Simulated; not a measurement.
# Hg2S4Cd, PBE: a self-consistent calculation at fixed positions

Program: an electronic-structure code (development build), plane waves with its own PAW datasets. The cell is a crystal's, with a point defect. It was generated, and needn't be a real material.

## Input

Lengths are in Å, energies in eV and positions fractional. Keys for the starting density, mixing and convergence are left out.

```yaml
crystal:
  lattice:
    - [0.035622, 0.052457, 4.676646]
    - [6.197326, -6.023496, 2.316006]
    - [6.048064, 5.909856, -2.221562]
  atoms:
    - { symbol: Hg, position: [0.057554, 0.980307, 0.027805] }
    - { symbol: S, position: [0.394565, 0.998133, 0.299456] }
    - { symbol: S, position: [0.553257, 0.265068, 0.966444] }
    - { symbol: S, position: [0.17287, 0.985365, 0.701266] }
    - { symbol: S, position: [0.908497, 0.698276, 0.056887] }
    - { symbol: Cd, position: [0.781443, 0.498511, 0.528117] }
    - { symbol: Hg, position: [0.112581, 0.354368, 0.250334] }
kpoints:
  mp_grid: { grid: [4, 2, 2], shift: [0.0, 0.0, 0.5] }
magnetization:
  spin_polarized: false
scf:
  occupations: { method: fermi_dirac, width: 0.0246 }
  lower_state_search: "off"
hamiltonian:
  pseudopotentials: { kind: paw }
  xc: pbe
total_charge: 1
basis:
  ecutwfc: 420
```

## Result

- Free energy: -39480.8415 eV per cell, -5640.1202 eV per atom (its zero depends on the PAW datasets)
- Energy extrapolated to zero smearing: -39480.8087 eV per cell
- Valence electrons: 83
- k-points at the start of the run: 8
- Spin: not polarised

Electrons near each atom are the smooth valence density's integral over a sphere (radii in Å: Hg 1.40, S 1.32, Cd 1.40). The spheres may overlap, only waves up to 11 Å⁻¹ are summed, and the values aren't ionic charges.

| Atom | Electrons |
|---|---|
| Hg 1 | 18.32 |
| S 2 | 4.82 |
| S 3 | 4.74 |
| S 4 | 4.68 |
| S 5 | 4.74 |
| Cd 6 | 18.41 |
| Hg 7 | 18.26 |

Long-wave Fourier components of the smooth valence density, as its integral over the cell times exp(-iG·r), in electrons:

| h k l | d, Å | Re | Im |
|---|---|---|---|
| 0 1 0 | 8.646 | -2.99 | -12.4 |
| 0 0 1 | 8.483 | 6.98 | -19.3 |
| 0 1 1 | 6.121 | 18.5 | 6.78 |
| 0 1 -1 | 5.991 | 40.7 | -3.18 |
| 1 1 0 | 4.391 | -5.57 | -22.5 |
| 1 0 0 | 4.390 | 28.1 | -2.37 |
| 1 0 -1 | 4.345 | 23.4 | -4.76 |
| 0 2 0 | 4.323 | 27.9 | 18.3 |
| 1 1 -1 | 4.322 | 17.2 | 0.99 |
| 0 0 2 | 4.241 | 14.1 | -11.5 |
| 0 2 1 | 3.886 | 4.15 | 5.73 |
| 0 1 2 | 3.841 | 5.74 | 13.0 |
| 0 2 -1 | 3.818 | -22.4 | -2.50 |
| 0 1 -2 | 3.776 | -2.89 | 11.3 |

This state isn't known to be the ground state.
